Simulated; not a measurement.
# TeClCu3S3, a composed functional: a self-consistent calculation at fixed positions

Program: an electronic-structure code (development build), plane waves with its own PAW datasets. The cell is disordered. It was generated, and needn't be a real material.

## Input

Lengths are in Å, energies in eV and positions fractional. Keys for the starting density, mixing and convergence are left out.

```yaml
crystal:
  lattice:
    - [5.449151, 0.497604, 1.124695]
    - [0.747852, 5.330198, -0.220126]
    - [-0.794385, 1.504528, 5.735547]
  atoms:
    - { symbol: Te, position: [0.00953, 0.401952, 0.757831] }
    - { symbol: Cl, position: [0.447775, 0.699794, 0.430675] }
    - { symbol: Cu, position: [0.550847, 0.126859, 0.573513] }
    - { symbol: Cu, position: [0.668263, 0.965563, 0.055764] }
    - { symbol: Cu, position: [0.268328, 0.390967, 0.180383] }
    - { symbol: S, position: [0.050812, 0.025367, 0.478026] }
    - { symbol: S, position: [0.763608, 0.426637, 0.192007] }
    - { symbol: S, position: [0.19701, 0.86478, 0.893107] }
kpoints:
  mp_grid: { grid: [4, 4, 3], shift: [0.5, 0.5, 0.5] }
magnetization:
  spin_polarized: false
scf:
  occupations: { method: gaussian, width: 0.0189 }
  lower_state_search: "off"
hamiltonian:
  pseudopotentials: { kind: paw }
  xc:
    exchange: { pbe: { weight: 1.0, kappa: 0.675, mu: 0.2384 } }
    correlation: pbesol
basis:
  ecutwfc: 420
```

## Result

- Free energy: -30712.2969 eV per cell, -3839.0371 eV per atom (its zero depends on the PAW datasets)
- Energy extrapolated to zero smearing: -30712.2966 eV per cell
- Valence electrons: 98
- k-points at the start of the run: 24
- Spin: not polarised

Electrons near each atom are the smooth valence density's integral over a sphere (radii in Å: Te 1.40, Cl 1.28, Cu 1.40, S 1.32). The spheres may overlap, only waves up to 11 Å⁻¹ are summed, and the values aren't ionic charges.

| Atom | Electrons |
|---|---|
| Te 1 | 13.85 |
| Cl 2 | 6.15 |
| Cu 3 | 17.99 |
| Cu 4 | 17.93 |
| Cu 5 | 18.04 |
| S 6 | 5.02 |
| S 7 | 5.03 |
| S 8 | 5.03 |

Long-wave Fourier components of the smooth valence density, as its integral over the cell times exp(-iG·r), in electrons:

| h k l | d, Å | Re | Im |
|---|---|---|---|
| 0 0 1 | 5.866 | 4.35 | -5.15 |
| 1 0 0 | 5.449 | -12.8 | -0.51 |
| 0 1 0 | 5.177 | 6.54 | -21.0 |
| 0 1 1 | 4.276 | -0.44 | 13.6 |
| 1 1 0 | 4.205 | -25.4 | 23.6 |
| 1 0 1 | 4.089 | 1.33 | 13.8 |
| 1 0 -1 | 3.903 | 14.1 | -7.73 |
| 1 1 1 | 3.752 | 1.39 | 4.56 |
| 0 1 -1 | 3.579 | -4.41 | 0.82 |
| 1 -1 0 | 3.422 | -15.3 | 23.0 |
| 1 1 -1 | 3.158 | -20.4 | 6.78 |
| 1 -1 -1 | 3.076 | -4.22 | 39.5 |
| 0 0 2 | 2.933 | 4.64 | -26.9 |
| 1 -1 1 | 2.849 | 19.4 | -2.04 |

This state isn't known to be the ground state.
